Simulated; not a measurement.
# O2Sn2, r2SCAN: a self-consistent calculation at fixed positions

Program: an electronic-structure code (development build), plane waves with its own PAW datasets. The cell is a known structure type with other elements put in, at an estimated volume. It was generated, and needn't be a real material.

## Input

Lengths are in Å, energies in eV and positions fractional. Keys for the starting density, mixing and convergence are left out.

```yaml
crystal:
  lattice:
    - [4.057431, 0.0, 0.0]
    - [-2.028715, 3.513841, 0.0]
    - [0.0, 0.0, 4.925082]
  atoms:
    - { symbol: O, position: [0.0, 0.0, 0.0] }
    - { symbol: O, position: [0.0, 0.0, 0.5] }
    - { symbol: Sn, position: [0.33333, 0.66667, 0.25] }
    - { symbol: Sn, position: [0.66666, 0.33333, 0.75] }
kpoints:
  mp_grid: { grid: [5, 5, 4], shift: [0.0, 0.0, 0.5] }
magnetization:
  spin_polarized: false
scf:
  occupations: { method: fermi_dirac }
  lower_state_search: "off"
hamiltonian:
  pseudopotentials: { kind: paw }
  xc: r2scan
basis:
  ecutwfc: 500
```

## Result

- Free energy: -13209.8193 eV per cell, -3302.4548 eV per atom (its zero depends on the PAW datasets)
- Energy extrapolated to zero smearing: -13209.7931 eV per cell
- Valence electrons: 40
- k-points at the start of the run: 10
- Spin: not polarised

Electrons near each atom are the smooth valence density's integral over a sphere (radii in Å: O 0.95, Sn 1.40). The spheres may overlap, only waves up to 11 Å⁻¹ are summed, and the values aren't ionic charges.

| Atom | Electrons |
|---|---|
| O 1 | 5.49 |
| O 2 | 5.49 |
| Sn 3 | 11.93 |
| Sn 4 | 11.93 |

Long-wave Fourier components of the smooth valence density, as its integral over the cell times exp(-iG·r), in electrons:

| h k l | d, Å | Re | Im |
|---|---|---|---|
| 0 1 0 | 3.514 | 0.82 | 0.00 |
| 1 0 0 | 3.514 | 0.82 | 0.00 |
| 1 -1 0 | 3.514 | 0.82 | 0.00 |
| 0 1 1 | 2.860 | 13.5 | 0.00 |
| 0 1 -1 | 2.860 | -13.5 | 0.00 |
| 1 0 1 | 2.860 | -13.5 | 0.00 |
| 1 0 -1 | 2.860 | 13.5 | 0.00 |
| 1 -1 1 | 2.860 | 13.5 | 0.00 |
| 1 -1 -1 | 2.860 | -13.5 | 0.00 |
| 0 0 2 | 2.462 | -5.78 | 0.00 |
| 1 -2 0 | 2.029 | 16.8 | 0.00 |
| 1 1 0 | 2.029 | 16.8 | 0.00 |
| 2 -1 0 | 2.029 | 16.8 | 0.00 |
| 0 1 2 | 2.017 | 11.2 | 0.00 |

This state isn't known to be the ground state.
